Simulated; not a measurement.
# Tl3I3Ir3, r2SCAN: a self-consistent calculation at fixed positions

Program: an electronic-structure code (development build), plane waves with its own PAW datasets. The cell is a known structure type with other elements put in, at an estimated volume. It was generated, and needn't be a real material.

## Input

Lengths are in Å, energies in eV and positions fractional. Keys for the starting density, mixing and convergence are left out.

```yaml
crystal:
  lattice:
    - [8.33007, 0.0, 0.0]
    - [-4.165035, 7.214054, 0.0]
    - [0.0, 0.0, 3.993514]
  atoms:
    - { symbol: Tl, position: [0.245, 0.0, 0.0] }
    - { symbol: Tl, position: [0.755, 0.755, 0.0] }
    - { symbol: Tl, position: [0.0, 0.245, 0.0] }
    - { symbol: I, position: [0.585, 0.0, 0.5] }
    - { symbol: I, position: [0.415, 0.415, 0.5] }
    - { symbol: I, position: [0.0, 0.585, 0.5] }
    - { symbol: Ir, position: [0.3333, 0.6667, 0.0] }
    - { symbol: Ir, position: [0.6667, 0.3333, 0.0] }
    - { symbol: Ir, position: [0.0, 0.0, 0.5] }
kpoints:
  mp_grid: { grid: [3, 3, 5], shift: [0.0, 0.0, 0.5] }
magnetization:
  spin_polarized: false
scf:
  occupations: { method: gaussian, width: 0.0997 }
  lower_state_search: "off"
hamiltonian:
  pseudopotentials: { kind: paw }
  xc: r2scan
basis:
  ecutwfc: 500
```

## Result

- Free energy: -92798.3511 eV per cell, -10310.9279 eV per atom (its zero depends on the PAW datasets)
- Energy extrapolated to zero smearing: -92798.3266 eV per cell
- Valence electrons: 141
- k-points at the start of the run: 12
- Spin: not polarised

Electrons near each atom are the smooth valence density's integral over a sphere (radii in Å: Tl 1.40, I 1.40, Ir 1.40). The spheres may overlap, only waves up to 11 Å⁻¹ are summed, and the values aren't ionic charges.

| Atom | Electrons |
|---|---|
| Tl 1 | 11.24 |
| Tl 2 | 11.24 |
| Tl 3 | 11.24 |
| I 4 | 14.95 |
| I 5 | 14.95 |
| I 6 | 14.95 |
| Ir 7 | 15.52 |
| Ir 8 | 15.52 |
| Ir 9 | 15.82 |

Long-wave Fourier components of the smooth valence density, as its integral over the cell times exp(-iG·r), in electrons:

| h k l | d, Å | Re | Im |
|---|---|---|---|
| 1 0 0 | 7.214 | 1.16 | 0.00 |
| 0 1 0 | 7.214 | 1.16 | 0.00 |
| 1 -1 0 | 7.214 | 1.14 | 0.00 |
| 1 1 0 | 4.165 | 14.2 | 6.25 |
| 2 -1 0 | 4.165 | 14.2 | -6.25 |
| 1 -2 0 | 4.165 | 14.2 | 6.25 |
| 0 0 1 | 3.994 | 1.93 | 0.00 |
| 2 0 0 | 3.607 | 14.6 | 0.00 |
| 0 2 0 | 3.607 | 14.6 | 0.00 |
| 2 -2 0 | 3.607 | 14.7 | 0.00 |
| 0 1 1 | 3.494 | -6.16 | 0.00 |
| 0 1 -1 | 3.494 | -6.16 | 0.00 |
| 1 0 1 | 3.494 | -6.16 | 0.00 |
| 1 0 -1 | 3.494 | -6.16 | 0.00 |

This state isn't known to be the ground state.
